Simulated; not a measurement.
# Cu2Na2V2, PBE: a self-consistent calculation at fixed positions

Program: an electronic-structure code (development build), plane waves with its own PAW datasets. The cell is a known structure type with other elements put in, at an estimated volume. It was generated, and needn't be a real material.

## Input

Lengths are in Å, energies in eV and positions fractional. Keys for the starting density, mixing and convergence are left out.

```yaml
crystal:
  lattice:
    - [3.890975, 0.0, 0.0]
    - [0.0, 3.890975, 0.0]
    - [0.0, 0.0, 6.316171]
  atoms:
    - { symbol: Cu, position: [0.75, 0.25, 0.5] }
    - { symbol: Cu, position: [0.25, 0.75, 0.5] }
    - { symbol: Na, position: [0.25, 0.25, 0.166] }
    - { symbol: Na, position: [0.75, 0.75, 0.834] }
    - { symbol: V, position: [0.25, 0.25, 0.723] }
    - { symbol: V, position: [0.75, 0.75, 0.277] }
kpoints:
  mp_grid: { grid: [5, 5, 3], shift: [0.0, 0.0, 0.0] }
magnetization:
  spin_polarized: false
scf:
  occupations: { method: fermi_dirac, width: 0.0194 }
  lower_state_search: "off"
hamiltonian:
  pseudopotentials: { kind: paw }
  xc: pbe
basis:
  ecutwfc: 420
```

## Result

- Free energy: -22041.4192 eV per cell, -3673.5699 eV per atom (its zero depends on the PAW datasets)
- Energy extrapolated to zero smearing: -22041.4159 eV per cell
- Valence electrons: 82
- k-points at the start of the run: 12
- Spin: not polarised

Electrons near each atom are the smooth valence density's integral over a sphere (radii in Å: Cu 1.40, Na 1.40, V 1.40). The spheres may overlap, only waves up to 11 Å⁻¹ are summed, and the values aren't ionic charges.

| Atom | Electrons |
|---|---|
| Cu 1 | 18.93 |
| Cu 2 | 18.93 |
| Na 3 | 8.59 |
| Na 4 | 8.59 |
| V 5 | 12.10 |
| V 6 | 12.10 |

Long-wave Fourier components of the smooth valence density, as its integral over the cell times exp(-iG·r), in electrons:

| h k l | d, Å | Re | Im |
|---|---|---|---|
| 0 0 1 | 6.316 | -31.2 | 0.00 |
| 0 1 1 | 3.313 | 5.46 | 0.00 |
| 0 1 -1 | 3.313 | -5.46 | 0.00 |
| 1 0 1 | 3.313 | 5.46 | 0.00 |
| 1 0 -1 | 3.313 | -5.46 | 0.00 |
| 0 0 2 | 3.158 | 6.82 | 0.00 |
| 1 1 0 | 2.751 | -0.34 | 0.00 |
| 1 -1 0 | 2.751 | 0.34 | 0.00 |
| 1 1 1 | 2.522 | -30.1 | 0.00 |
| 1 1 -1 | 2.522 | -30.1 | 0.00 |
| 1 -1 1 | 2.522 | 30.1 | 0.00 |
| 1 -1 -1 | 2.522 | 30.1 | 0.00 |
| 0 1 2 | 2.452 | -15.4 | 0.00 |
| 0 1 -2 | 2.452 | 15.4 | 0.00 |

This state isn't known to be the ground state.
